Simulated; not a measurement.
# CuO2Mo, PBE: a self-consistent calculation at fixed positions

Program: an electronic-structure code (development build), plane waves with its own PAW datasets. The cell is a known structure type with other elements put in, at an estimated volume. It was generated, and needn't be a real material.

## Input

Lengths are in Å, energies in eV and positions fractional. Keys for the starting density, mixing and convergence are left out.

```yaml
crystal:
  lattice:
    - [3.02584774, 0.0, 0.0]
    - [-1.51292337, 2.62046062, 0.0]
    - [0.0, -1.74697044, 5.80054127]
  atoms:
    - { symbol: Cu, position: [0.0, 0.0, 0.0], spin: 1, spin_axis: [1.0, 0.0, 0.0] }
    - { symbol: O, position: [0.10792, 0.21584, 0.32376] }
    - { symbol: O, position: [0.89208, 0.78416, 0.67624] }
    - { symbol: Mo, position: [0.5, 0.0, 0.5], spin: 2, spin_axis: [1.0, 0.0, 0.0] }
kpoints:
  mp_grid: { grid: [7, 7, 3], shift: [0.0, 0.5, 0.0] }
magnetization:
  noncollinear: true
  spin_orbit: false
  spin_spiral: { q: [0.398, -0.459, 0.082] }
scf:
  occupations: { method: fermi_dirac }
hamiltonian:
  pseudopotentials: { kind: paw }
  xc: pbe
basis:
  ecutwfc: 420
```

## Result

- Free energy: -12714.6371 eV per cell, -3178.6593 eV per atom (its zero depends on the PAW datasets)
- Energy extrapolated to zero smearing: -12714.6107 eV per cell
- Valence electrons: 45
- k-points at the start of the run: 74
- Spin: spinor wavefunctions

Electrons near each atom are the smooth valence density's integral over a sphere (radii in Å: Cu 1.40, O 0.95, Mo 1.40). The spheres may overlap, only waves up to 11 Å⁻¹ are summed, and the values aren't ionic charges. The spin moments are the program's own, under a smooth weight round each atom that overlaps its neighbours', so an atom can show some of a neighbour's spin and they needn't add up to the total. Each is in the spiral's frame at its atom.

| Atom | Electrons | Spin moment (x, y, z), μB |
|---|---|---|
| Cu 1 | 18.78 | 0.01, 0.00, 0.00 |
| O 2 | 5.85 | 0.08, -0.04, 0.00 |
| O 3 | 5.85 | 0.08, 0.04, 0.00 |
| Mo 4 | 13.39 | 1.05, 0.00, 0.00 |

Long-wave Fourier components of the smooth valence density, as its integral over the cell times exp(-iG·r), in electrons:

| h k l | d, Å | Re | Im |
|---|---|---|---|
| 0 0 1 | 5.801 | 0.94 | 0.00 |
| 0 0 2 | 2.900 | 16.6 | 0.00 |
| 1 0 0 | 2.591 | 13.2 | 0.00 |
| 1 -1 0 | 2.591 | 13.1 | 0.00 |
| 0 1 -1 | 2.591 | 13.2 | 0.00 |
| 1 -1 1 | 2.509 | 21.2 | 0.00 |
| 1 0 -1 | 2.509 | 21.2 | 0.00 |
| 0 1 0 | 2.509 | 21.2 | 0.00 |
| 1 0 1 | 2.245 | 11.4 | 0.00 |
| 1 -1 -1 | 2.245 | 11.4 | 0.00 |
| 0 1 -2 | 2.245 | 11.4 | 0.00 |
| 1 -1 2 | 2.093 | 0.81 | 0.00 |
| 1 0 -2 | 2.093 | 0.82 | 0.00 |
| 0 1 1 | 2.093 | 0.82 | 0.00 |

This state isn't known to be the ground state.
